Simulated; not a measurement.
# Pd2YbIn, a composed functional: a self-consistent calculation at fixed positions

Program: an electronic-structure code (development build), plane waves with its own PAW datasets. The cell is a known structure type with other elements put in, at an estimated volume. It was generated, and needn't be a real material.

## Input

Lengths are in Å, energies in eV and positions fractional. Keys for the starting density, mixing and convergence are left out.

```yaml
crystal:
  lattice:
    - [0.0, 3.32183633, 3.32183633]
    - [3.32183633, 0.0, 3.32183633]
    - [3.32183633, 3.32183633, 0.0]
  atoms:
    - { symbol: Pd, position: [0.25, 0.25, 0.25], spin: 1.0 }
    - { symbol: Pd, position: [0.75, 0.75, 0.75], spin: 1.0 }
    - { symbol: Yb, position: [0.5, 0.5, 0.5], spin: 1.0 }
    - { symbol: In, position: [0.0, 0.0, 0.0], spin: 0.0 }
kpoints:
  mp_grid: { grid: [5, 5, 5], shift: [0, 0, 0] }
magnetization:
  spin_polarized: true
scf:
  occupations: { method: fermi_dirac }
hamiltonian:
  pseudopotentials: { kind: paw }
  xc: { preset: r2scan0, exx: 0.267 }
basis:
  ecutwfc: 500
```

## Result

- Free energy: -33384.4262 eV per cell, -8346.1066 eV per atom (its zero depends on the PAW datasets)
- Energy extrapolated to zero smearing: -33384.4166 eV per cell
- Valence electrons: 73
- k-points at the start of the run: 10
- Spin: collinear
- Total spin moment of the cell: about 1.2 μB

Electrons near each atom are the smooth valence density's integral over a sphere (radii in Å: Pd 1.40, Yb 1.40, In 1.40). The spheres may overlap, only waves up to 11 Å⁻¹ are summed, and the values aren't ionic charges. The spin moments are the program's own, from other spheres that don't overlap.

| Atom | Electrons | Spin moment, μB |
|---|---|---|
| Pd 1 | 17.45 | 0.01 |
| Pd 2 | 17.45 | 0.01 |
| Yb 3 | 21.90 | 1.04 |
| In 4 | 11.58 | 0.02 |

Long-wave Fourier components of the smooth valence density, as its integral over the cell times exp(-iG·r), in electrons:

| h k l | d, Å | Re | Im |
|---|---|---|---|
| 0 0 1 | 3.836 | -9.30 | 0.00 |
| 0 1 0 | 3.836 | -9.30 | 0.00 |
| 1 0 0 | 3.836 | -9.30 | 0.00 |
| 1 1 1 | 3.836 | -9.30 | 0.00 |
| 0 1 1 | 3.322 | 0.12 | 0.00 |
| 1 0 1 | 3.322 | 0.12 | 0.00 |
| 1 1 0 | 3.322 | 0.12 | 0.00 |
| 0 1 -1 | 2.349 | 37.8 | 0.00 |
| 1 0 -1 | 2.349 | 37.8 | 0.00 |
| 1 1 2 | 2.349 | 37.9 | 0.00 |
| 1 -1 0 | 2.349 | 37.8 | 0.00 |
| 1 2 1 | 2.349 | 37.9 | 0.00 |
| 2 1 1 | 2.349 | 37.9 | 0.00 |
| 0 1 2 | 2.003 | -6.98 | 0.00 |

This state isn't known to be the ground state.
